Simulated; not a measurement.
# Pd4Lu4, PBE0: a self-consistent calculation at fixed positions

Program: an electronic-structure code (development build), plane waves with its own PAW datasets. The cell is a known structure type with other elements put in, at an estimated volume. It was generated, and needn't be a real material.

## Input

Lengths are in Å, energies in eV and positions fractional. Keys for the starting density, mixing and convergence are left out.

```yaml
crystal:
  lattice:
    - [6.986016, 0.0, 0.0]
    - [0.0, 4.40517, 0.0]
    - [0.0, 0.0, 5.643552]
  atoms:
    - { symbol: Pd, position: [0.03, 0.25, 0.63] }
    - { symbol: Pd, position: [0.47, 0.75, 0.13] }
    - { symbol: Pd, position: [0.53, 0.25, 0.87] }
    - { symbol: Pd, position: [0.97, 0.75, 0.37] }
    - { symbol: Lu, position: [0.18, 0.25, 0.124] }
    - { symbol: Lu, position: [0.32, 0.75, 0.624] }
    - { symbol: Lu, position: [0.68, 0.25, 0.376] }
    - { symbol: Lu, position: [0.82, 0.75, 0.876] }
kpoints:
  mp_grid: { grid: [2, 3, 2], shift: [0, 0, 0] }
magnetization:
  spin_polarized: false
scf:
  occupations: { method: gaussian, width: 0.0737 }
hamiltonian:
  pseudopotentials: { kind: paw }
  xc: pbe0
basis:
  ecutwfc: 420
```

## Result

The hybrid ran on the mesh above. Its free energy and density were then corrected to a 3×4×3 mesh, by adding the change that a PBE run showed between the two meshes.

- Free energy: -86826.3816 eV per cell, -10853.2977 eV per atom (its zero depends on the PAW datasets)
- Valence electrons: 172
- k-points at the start of the run: 8
- Spin: not polarised

Electrons near each atom are the smooth valence density's integral over a sphere (radii in Å: Pd 1.40, Lu 1.40). The spheres may overlap, only waves up to 11 Å⁻¹ are summed, and the values aren't ionic charges.

| Atom | Electrons |
|---|---|
| Pd 1 | 17.48 |
| Pd 2 | 17.48 |
| Pd 3 | 17.48 |
| Pd 4 | 17.48 |
| Lu 5 | 22.78 |
| Lu 6 | 22.78 |
| Lu 7 | 22.78 |
| Lu 8 | 22.78 |

Long-wave Fourier components of the smooth valence density, as the integral over the cell of the density times exp(-iG·r), in electrons:

| h k l | d, Å | Re | Im |
|---|---|---|---|
| 1 0 1 | 4.390 | -14.6 | 0.00 |
| 1 0 -1 | 4.390 | -14.6 | 0.00 |
| 2 0 0 | 3.493 | 1.17 | 0.00 |
| 0 1 1 | 3.473 | -14.1 | 0.00 |
| 0 1 -1 | 3.473 | 14.1 | 0.00 |
| 1 1 1 | 3.110 | -38.9 | 0.00 |
| 1 1 -1 | 3.110 | -38.9 | 0.00 |
| 1 -1 1 | 3.110 | 38.9 | 0.00 |
| 1 -1 -1 | 3.110 | 38.9 | 0.00 |
| 2 0 1 | 2.970 | -24.4 | 0.00 |
| 2 0 -1 | 2.970 | 24.4 | 0.00 |
| 0 0 2 | 2.822 | -2.24 | 0.00 |
| 2 1 0 | 2.737 | -65.8 | 0.00 |
| 2 -1 0 | 2.737 | 65.8 | 0.00 |

This state isn't known to be the ground state.
